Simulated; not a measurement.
# Al12Ti4, r2SCAN: a self-consistent calculation at fixed positions

Program: an electronic-structure code (development build), plane waves with its own PAW datasets. The cell is a known structure type with other elements put in, at an estimated volume. It was generated, and needn't be a real material.

## Input

Lengths are in Å, energies in eV and positions fractional. Keys for the starting density, mixing and convergence are left out.

```yaml
crystal:
  lattice:
    - [0.0, 3.526792, 0.0]
    - [8.044696, -1.763396, 0.0]
    - [1.694077, 0.0, -8.052919]
  atoms:
    - { symbol: Al, position: [0.0, 0.0, 0.8491] }
    - { symbol: Al, position: [0.875, 0.75, 0.6494] }
    - { symbol: Al, position: [0.5, 0.0, 0.0991] }
    - { symbol: Al, position: [0.75, 0.5, 0.9497] }
    - { symbol: Ti, position: [0.0, 0.0, 0.3491] }
    - { symbol: Al, position: [0.25, 0.5, 0.6997] }
    - { symbol: Al, position: [0.125, 0.25, 0.5] }
    - { symbol: Ti, position: [0.375, 0.75, 0.8994] }
    - { symbol: Al, position: [0.25, 0.5, 0.1997] }
    - { symbol: Al, position: [0.625, 0.25, 0.75] }
    - { symbol: Al, position: [0.5, 0.0, 0.5991] }
    - { symbol: Ti, position: [0.75, 0.5, 0.4497] }
    - { symbol: Al, position: [0.625, 0.25, 0.275] }
    - { symbol: Al, position: [0.375, 0.75, 0.3994] }
    - { symbol: Ti, position: [0.125, 0.25, 0.0] }
    - { symbol: Al, position: [0.875, 0.75, 0.1494] }
kpoints:
  mp_grid: { grid: [5, 3, 3], shift: [0.0, 0.0, 0.0] }
magnetization:
  spin_polarized: false
scf:
  occupations: { method: fermi_dirac, width: 0.0192 }
  lower_state_search: "off"
hamiltonian:
  pseudopotentials: { kind: paw }
  xc: r2scan
basis:
  ecutwfc: 500
```

## Result

- Free energy: -16505.6097 eV per cell, -1031.6006 eV per atom (its zero depends on the PAW datasets)
- Energy extrapolated to zero smearing: -16505.6055 eV per cell
- Valence electrons: 84
- k-points at the start of the run: 23
- Spin: not polarised

Electrons near each atom are the smooth valence density's integral over a sphere (radii in Å: Al 1.40, Ti 1.40). The spheres may overlap, only waves up to 11 Å⁻¹ are summed, and the values aren't ionic charges.

| Atom | Electrons |
|---|---|
| Al 1 | 2.48 |
| Al 2 | 2.48 |
| Al 3 | 2.48 |
| Al 4 | 2.45 |
| Ti 5 | 11.21 |
| Al 6 | 2.48 |
| Al 7 | 2.56 |
| Ti 8 | 11.19 |
| Al 9 | 2.45 |
| Al 10 | 2.47 |
| Al 11 | 2.48 |
| Ti 12 | 11.22 |
| Al 13 | 2.53 |
| Al 14 | 2.46 |
| Ti 15 | 11.14 |
| Al 16 | 2.46 |

Long-wave Fourier components of the smooth valence density, as its integral over the cell times exp(-iG·r), in electrons:

| h k l | d, Å | Re | Im |
|---|---|---|---|
| 0 0 1 | 8.053 | 1.98 | -4.60 |
| 0 1 1 | 6.317 | -1.86 | -5.52 |
| 0 1 -1 | 5.127 | 7.92 | 2.86 |
| 0 0 2 | 4.027 | 13.8 | 19.6 |
| 0 1 2 | 3.928 | -15.4 | -2.66 |
| 0 2 1 | 3.864 | -25.2 | -13.1 |
| 1 0 0 | 3.442 | 7.25 | -2.99 |
| 1 -1 0 | 3.442 | 7.25 | 2.98 |
| 0 1 -2 | 3.318 | -1.54 | -7.57 |
| 0 2 -1 | 3.280 | -23.6 | 12.2 |
| 1 0 1 | 3.217 | 2.06 | -24.4 |
| 1 -1 -1 | 3.217 | 2.06 | 24.4 |
| 0 2 2 | 3.158 | -5.71 | 3.85 |
| 1 0 -1 | 3.114 | -8.07 | -6.97 |

This state isn't known to be the ground state.
